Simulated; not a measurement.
# As2O6Ba6B2, a composed functional: a self-consistent calculation at fixed positions

Program: an electronic-structure code (development build), plane waves with its own PAW datasets. The cell matches entry 8103921 of the Crystallography Open Database, at 0.972 times its volume per atom. It carries a charge of +1 e.

## Input

Lengths are in Å, energies in eV and positions fractional. Keys for the starting density, mixing and convergence are left out.

```yaml
crystal:
  lattice:
    - [5.476107, 0.0, 0.0]
    - [-2.738053, 4.742449, 0.0]
    - [0.0, 0.0, 13.478276]
  atoms:
    - { symbol: As, position: [0.0, 0.0, 0.0] }
    - { symbol: As, position: [0.0, 0.0, 0.5] }
    - { symbol: O, position: [0.5225, 0.045, 0.25] }
    - { symbol: O, position: [0.4775, 0.5225, 0.75] }
    - { symbol: O, position: [0.955, 0.4775, 0.25] }
    - { symbol: O, position: [0.4775, 0.955, 0.75] }
    - { symbol: O, position: [0.5225, 0.4775, 0.25] }
    - { symbol: O, position: [0.045, 0.5225, 0.75] }
    - { symbol: Ba, position: [0.33333, 0.66667, 0.09945] }
    - { symbol: Ba, position: [0.66666, 0.33333, 0.59945] }
    - { symbol: Ba, position: [0.33333, 0.66667, 0.40055] }
    - { symbol: Ba, position: [0.66667, 0.33334, 0.90055] }
    - { symbol: B, position: [0.33333, 0.66667, 0.75] }
    - { symbol: B, position: [0.66666, 0.33333, 0.25] }
    - { symbol: Ba, position: [0.0, 0.0, 0.25] }
    - { symbol: Ba, position: [0.0, 0.0, 0.75] }
kpoints:
  mp_grid: { grid: [4, 4, 2], shift: [0.0, 0.0, 0.0] }
magnetization:
  spin_polarized: false
scf:
  occupations: { method: fermi_dirac }
  lower_state_search: "off"
hamiltonian:
  pseudopotentials: { kind: paw }
  xc:
    exchange: { pbe: { weight: 1.0, kappa: 1.274, mu: 0.2324 } }
    correlation: { pbe: { weight: 1.0, beta: 0.0384 } }
total_charge: 1
basis:
  ecutwfc: 420
```

## Result

- Free energy: -49443.7526 eV per cell, -3090.2345 eV per atom (its zero depends on the PAW datasets)
- Energy extrapolated to zero smearing: -49443.6690 eV per cell
- Valence electrons: 131
- k-points at the start of the run: 8
- Spin: not polarised

Electrons near each atom are the smooth valence density's integral over a sphere (radii in Å: As 1.40, O 0.95, Ba 1.40, B 1.15). The spheres may overlap, only waves up to 11 Å⁻¹ are summed, and the values aren't ionic charges.

| Atom | Electrons |
|---|---|
| As 1 | 14.02 |
| As 2 | 14.02 |
| O 3 | 5.89 |
| O 4 | 5.89 |
| O 5 | 5.89 |
| O 6 | 5.89 |
| O 7 | 5.89 |
| O 8 | 5.89 |
| Ba 9 | 7.36 |
| Ba 10 | 7.36 |
| Ba 11 | 7.36 |
| Ba 12 | 7.36 |
| B 13 | 5.49 |
| B 14 | 5.49 |
| Ba 15 | 7.43 |
| Ba 16 | 7.43 |

Long-wave Fourier components of the smooth valence density, as the integral over the cell of the density times exp(-iG·r), in electrons:

| h k l | d, Å | Re | Im |
|---|---|---|---|
| 0 0 2 | 6.739 | -17.7 | 0.00 |
| 0 1 0 | 4.742 | 12.6 | 0.00 |
| 1 0 0 | 4.742 | 12.6 | 0.00 |
| 1 -1 0 | 4.742 | 12.6 | 0.00 |
| 1 -1 1 | 4.474 | 2.58 | 0.00 |
| 1 -1 -1 | 4.474 | -2.58 | 0.00 |
| 0 1 1 | 4.474 | 2.58 | 0.00 |
| 0 1 -1 | 4.474 | -2.58 | 0.00 |
| 1 0 1 | 4.474 | -2.58 | 0.00 |
| 1 0 -1 | 4.474 | 2.58 | 0.00 |
| 0 1 2 | 3.878 | 22.6 | 0.00 |
| 0 1 -2 | 3.878 | 22.6 | 0.00 |
| 1 0 2 | 3.878 | 22.6 | 0.00 |
| 1 0 -2 | 3.878 | 22.6 | 0.00 |

This state isn't known to be the ground state.
